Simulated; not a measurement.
# Au3RbSe2, r2SCAN: a self-consistent calculation at fixed positions

Program: an electronic-structure code (development build), plane waves with its own PAW datasets. The cell matches entry 1510509 of the Crystallography Open Database, at 1.020 times its volume per atom.

## Input

Lengths are in Å, energies in eV and positions fractional. Keys for the starting density, mixing and convergence are left out.

```yaml
crystal:
  lattice:
    - [6.152611, 0.0, 0.0]
    - [-3.076306, 5.32832, 0.0]
    - [0.0, 0.0, 5.258711]
  atoms:
    - { symbol: Au, position: [0.5, 0.0, 0.0] }
    - { symbol: Au, position: [0.0, 0.5, 0.0] }
    - { symbol: Au, position: [0.5, 0.5, 0.0] }
    - { symbol: Rb, position: [0.0, 0.0, 0.5] }
    - { symbol: Se, position: [0.6667, 0.3333, 0.325] }
    - { symbol: Se, position: [0.3333, 0.6667, 0.675] }
kpoints:
  mp_grid: { grid: [4, 4, 4], shift: [0.0, 0.0, 0.0] }
magnetization:
  spin_polarized: false
scf:
  occupations: { method: fermi_dirac }
  lower_state_search: "off"
hamiltonian:
  pseudopotentials: { kind: paw }
  xc: r2scan
basis:
  ecutwfc: 500
```

## Result

- Free energy: -53727.7452 eV per cell, -8954.6242 eV per atom (its zero depends on the PAW datasets)
- Energy extrapolated to zero smearing: -53727.7452 eV per cell
- Valence electrons: 98
- k-points at the start of the run: 24
- Spin: not polarised

Electrons near each atom are the smooth valence density's integral over a sphere (radii in Å: Au 1.40, Rb 1.40, Se 1.40). The spheres may overlap, only waves up to 11 Å⁻¹ are summed, and the values aren't ionic charges.

| Atom | Electrons |
|---|---|
| Au 1 | 17.89 |
| Au 2 | 17.89 |
| Au 3 | 17.90 |
| Rb 4 | 7.44 |
| Se 5 | 15.19 |
| Se 6 | 15.19 |

Long-wave Fourier components of the smooth valence density, as its integral over the cell times exp(-iG·r), in electrons:

| h k l | d, Å | Re | Im |
|---|---|---|---|
| 0 1 0 | 5.328 | -23.4 | 0.00 |
| 1 0 0 | 5.328 | -23.4 | 0.00 |
| 1 -1 0 | 5.328 | -23.5 | 0.00 |
| 0 0 1 | 5.259 | 28.9 | 0.00 |
| 0 1 1 | 3.743 | -32.4 | 0.00 |
| 0 1 -1 | 3.743 | 5.46 | 0.00 |
| 1 0 1 | 3.743 | 5.46 | 0.00 |
| 1 0 -1 | 3.743 | -32.4 | 0.00 |
| 1 -1 1 | 3.743 | -32.3 | 0.00 |
| 1 -1 -1 | 3.743 | 5.46 | 0.00 |
| 1 1 0 | 3.076 | 14.3 | 0.00 |
| 1 -2 0 | 3.076 | 14.3 | 0.00 |
| 2 -1 0 | 3.076 | 14.3 | 0.00 |
| 0 2 0 | 2.664 | 24.9 | 0.00 |

This state isn't known to be the ground state.
